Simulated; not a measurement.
# K2Nb2O8, r2SCAN +U: a self-consistent calculation at fixed positions

Program: an electronic-structure code (development build), plane waves with its own PAW datasets. The cell is a known structure type with other elements put in, at an estimated volume. It was generated, and needn't be a real material.

## Input

Lengths are in Å, energies in eV and positions fractional. Keys for the starting density, mixing and convergence are left out.

```yaml
crystal:
  lattice:
    - [-0.421, 0.0, 5.232619]
    - [5.632129, 0.0, 0.0]
    - [2.605564, 5.799566, 2.61631]
  atoms:
    - { symbol: K, position: [0.8798, 0.1298, 0.2404] }
    - { symbol: K, position: [0.1202, 0.8702, 0.7596] }
    - { symbol: Nb, position: [0.353, 0.603, 0.294] }
    - { symbol: Nb, position: [0.647, 0.397, 0.706] }
    - { symbol: O, position: [0.486, 0.2958, 0.4342] }
    - { symbol: O, position: [0.0798, 0.77, 0.4342] }
    - { symbol: O, position: [0.514, 0.7042, 0.5658] }
    - { symbol: O, position: [0.9202, 0.23, 0.5658] }
    - { symbol: O, position: [0.7846, 0.4446, 0.9106] }
    - { symbol: O, position: [0.3048, 0.1448, 0.9106] }
    - { symbol: O, position: [0.2154, 0.5554, 0.0894] }
    - { symbol: O, position: [0.6952, 0.8552, 0.0894] }
kpoints:
  mp_grid: { grid: [4, 4, 3], shift: [0.0, 0.0, 0.5] }
magnetization:
  spin_polarized: false
scf:
  occupations: { method: gaussian, width: 0.0179 }
  lower_state_search: "off"
hamiltonian:
  pseudopotentials: { kind: paw }
  xc: r2scan
  hubbard:
    projectors: all-electron-ortho-atomic
    sites: [{ species: Nb, l: d, u_eff: 0.74 }]
basis:
  ecutwfc: 500
```

## Result

- Free energy: -16757.3945 eV per cell, -1396.4495 eV per atom (its zero depends on the PAW datasets)
- Energy extrapolated to zero smearing: -16757.3932 eV per cell
- Valence electrons: 92
- k-points at the start of the run: 26
- Spin: not polarised

Electrons near each atom are the smooth valence density's integral over a sphere (radii in Å: K 1.40, Nb 1.40, O 0.95). The spheres may overlap, only waves up to 11 Å⁻¹ are summed, and the values aren't ionic charges.

| Atom | Electrons |
|---|---|
| K 1 | 8.01 |
| K 2 | 8.01 |
| Nb 3 | 11.98 |
| Nb 4 | 11.98 |
| O 5 | 5.58 |
| O 6 | 5.58 |
| O 7 | 5.58 |
| O 8 | 5.58 |
| O 9 | 5.58 |
| O 10 | 5.58 |
| O 11 | 5.58 |
| O 12 | 5.58 |

Eigenvalues of the Hubbard occupation matrices (for one spin):

- Nb 3 4d: 0.28 0.29 0.31 0.33 0.34
- Nb 4 4d: 0.28 0.29 0.31 0.33 0.34

Long-wave Fourier components of the smooth valence density, as its integral over the cell times exp(-iG·r), in electrons:

| h k l | d, Å | Re | Im |
|---|---|---|---|
| 0 0 1 | 5.800 | -6.24 | 0.00 |
| 0 1 0 | 5.053 | -11.0 | 0.00 |
| 0 1 1 | 5.053 | 11.0 | 0.00 |
| 1 0 1 | 4.770 | -3.86 | 0.00 |
| 1 0 0 | 4.770 | -3.86 | 0.00 |
| 1 -1 -1 | 3.288 | -26.4 | 0.00 |
| 1 -1 1 | 3.288 | 26.4 | 0.00 |
| 0 1 2 | 3.184 | 3.82 | 0.00 |
| 0 1 -1 | 3.184 | -3.82 | 0.00 |
| 1 0 2 | 3.110 | 8.41 | 0.00 |
| 1 0 -1 | 3.110 | 8.41 | 0.00 |
| 1 1 0 | 3.109 | 23.4 | 0.00 |
| 1 1 2 | 3.109 | -23.4 | 0.00 |
| 0 0 2 | 2.900 | -1.35 | 0.00 |

This state isn't known to be the ground state.
